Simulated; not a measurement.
# O7Be4Mo, r2SCAN: a self-consistent calculation at fixed positions

Program: an electronic-structure code (development build), plane waves with its own PAW datasets. The cell is disordered. It was generated, and needn't be a real material.

## Input

Lengths are in Å, energies in eV and positions fractional. Keys for the starting density, mixing and convergence are left out.

```yaml
crystal:
  lattice:
    - [4.373372, -0.079866, 0.372264]
    - [0.407856, 4.870583, 0.605899]
    - [0.467531, 0.574007, 4.9002]
  atoms:
    - { symbol: O, position: [0.860342, 0.423841, 0.787878] }
    - { symbol: O, position: [0.872373, 0.794798, 0.776416] }
    - { symbol: O, position: [0.130549, 0.29263, 0.538558] }
    - { symbol: O, position: [0.005323, 0.471741, 0.167094] }
    - { symbol: O, position: [0.101418, 0.189336, 0.010444] }
    - { symbol: O, position: [0.050263, 0.990687, 0.449226] }
    - { symbol: O, position: [0.153702, 0.634575, 0.563376] }
    - { symbol: Be, position: [0.43485, 0.801226, 0.737212] }
    - { symbol: Be, position: [0.493804, 0.233853, 0.751406] }
    - { symbol: Be, position: [0.655196, 0.593619, 0.416347] }
    - { symbol: Be, position: [0.234369, 0.798798, 0.159087] }
    - { symbol: Mo, position: [0.590472, 0.142666, 0.257942] }
kpoints:
  mp_grid: { grid: [4, 4, 4], shift: [0.0, 0.0, 0.0] }
magnetization:
  spin_polarized: false
scf:
  occupations: { method: fermi_dirac }
  lower_state_search: "off"
hamiltonian:
  pseudopotentials: { kind: paw }
  xc: r2scan
basis:
  ecutwfc: 500
```

## Result

- Free energy: -9289.7407 eV per cell, -774.1451 eV per atom (its zero depends on the PAW datasets)
- Energy extrapolated to zero smearing: -9289.6238 eV per cell
- Valence electrons: 64
- k-points at the start of the run: 36
- Spin: not polarised

Electrons near each atom are the smooth valence density's integral over a sphere (radii in Å: O 0.95, Be 1.31, Mo 1.40). The spheres may overlap, only waves up to 11 Å⁻¹ are summed, and the values aren't ionic charges.

| Atom | Electrons |
|---|---|
| O 1 | 5.54 |
| O 2 | 5.47 |
| O 3 | 5.52 |
| O 4 | 5.55 |
| O 5 | 5.56 |
| O 6 | 5.58 |
| O 7 | 5.64 |
| Be 8 | 2.02 |
| Be 9 | 2.12 |
| Be 10 | 1.99 |
| Be 11 | 2.20 |
| Mo 12 | 12.41 |

Long-wave Fourier components of the smooth valence density, as its integral over the cell times exp(-iG·r), in electrons:

| h k l | d, Å | Re | Im |
|---|---|---|---|
| 0 1 0 | 4.774 | 0.59 | -10.7 |
| 0 0 1 | 4.742 | -5.93 | -2.96 |
| 1 0 0 | 4.319 | 16.1 | -0.17 |
| 0 1 1 | 3.847 | -11.3 | -10.5 |
| 1 0 1 | 3.488 | -1.99 | 14.0 |
| 1 1 0 | 3.258 | -7.96 | 3.03 |
| 1 -1 0 | 3.151 | -6.84 | -0.99 |
| 1 1 1 | 3.131 | 0.65 | -6.60 |
| 0 1 -1 | 3.027 | 7.23 | 3.02 |
| 1 0 -1 | 2.962 | -0.54 | -2.22 |
| 1 -1 -1 | 2.669 | -1.34 | -7.66 |
| 1 -1 1 | 2.581 | -0.07 | 6.39 |
| 1 1 -1 | 2.388 | -8.21 | -4.60 |
| 0 2 0 | 2.387 | -1.75 | -3.16 |

This state isn't known to be the ground state.
